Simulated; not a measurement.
# H2Ga, a composed functional: a self-consistent calculation at fixed positions

Program: an electronic-structure code (development build), plane waves with its own PAW datasets. The cell is a known structure type with other elements put in, at an estimated volume. It was generated, and needn't be a real material.

## Input

Lengths are in Å, energies in eV and positions fractional. Keys for the starting density, mixing and convergence are left out.

```yaml
crystal:
  lattice:
    - [-1.769953, 1.769953, 2.260172]
    - [1.769953, -1.769953, 2.260172]
    - [1.769953, 1.769953, -2.260172]
  atoms:
    - { symbol: H, position: [0.75, 0.25, 0.5] }
    - { symbol: H, position: [0.25, 0.75, 0.5] }
    - { symbol: Ga, position: [0.0, 0.0, 0.0] }
kpoints:
  mp_grid: { grid: [4, 4, 5], shift: [0, 0, 0] }
magnetization:
  spin_polarized: false
scf:
  occupations: { method: fermi_dirac }
hamiltonian:
  pseudopotentials: { kind: paw }
  xc: { exchange: pbesol, correlation: pbesol, exx: { coeff: 0.368 } }
basis:
  ecutwfc: 420
```

## Result

The hybrid ran on the mesh above. Its free energy and density were then corrected to a 6×6×7 mesh, by adding the change that a PBEsol run showed between the two meshes.

- Free energy: -3790.7465 eV per cell, -1263.5822 eV per atom (its zero depends on the PAW datasets)
- Valence electrons: 15
- k-points at the start of the run: 27
- Spin: not polarised

Electrons near each atom are the smooth valence density's integral over a sphere (radii in Å: H 0.66, Ga 1.40). The spheres may overlap, only waves up to 11 Å⁻¹ are summed, and the values aren't ionic charges.

| Atom | Electrons |
|---|---|
| H 1 | 0.61 |
| H 2 | 0.61 |
| Ga 3 | 11.74 |

Long-wave Fourier components of the smooth valence density, as its integral over the cell times exp(-iG·r), in electrons:

| h k l | d, Å | Re | Im |
|---|---|---|---|
| 0 1 -1 | 2.787 | 8.67 | 0.00 |
| 0 1 0 | 2.787 | 8.68 | 0.00 |
| 1 0 0 | 2.787 | 8.68 | 0.00 |
| 1 0 -1 | 2.787 | 8.67 | 0.00 |
| 0 0 1 | 2.503 | 6.93 | 0.00 |
| 1 -1 0 | 2.503 | 6.93 | 0.00 |
| 1 1 -1 | 2.260 | 6.53 | 0.00 |
| 1 -1 1 | 1.770 | 7.01 | 0.00 |
| 1 -1 -1 | 1.770 | 7.01 | 0.00 |
| 0 2 -1 | 1.677 | 6.67 | 0.00 |
| 1 1 0 | 1.677 | 6.67 | 0.00 |
| 1 1 -2 | 1.677 | 6.66 | 0.00 |
| 2 0 -1 | 1.677 | 6.67 | 0.00 |
| 0 1 1 | 1.494 | 5.42 | 0.00 |

This state isn't known to be the ground state.
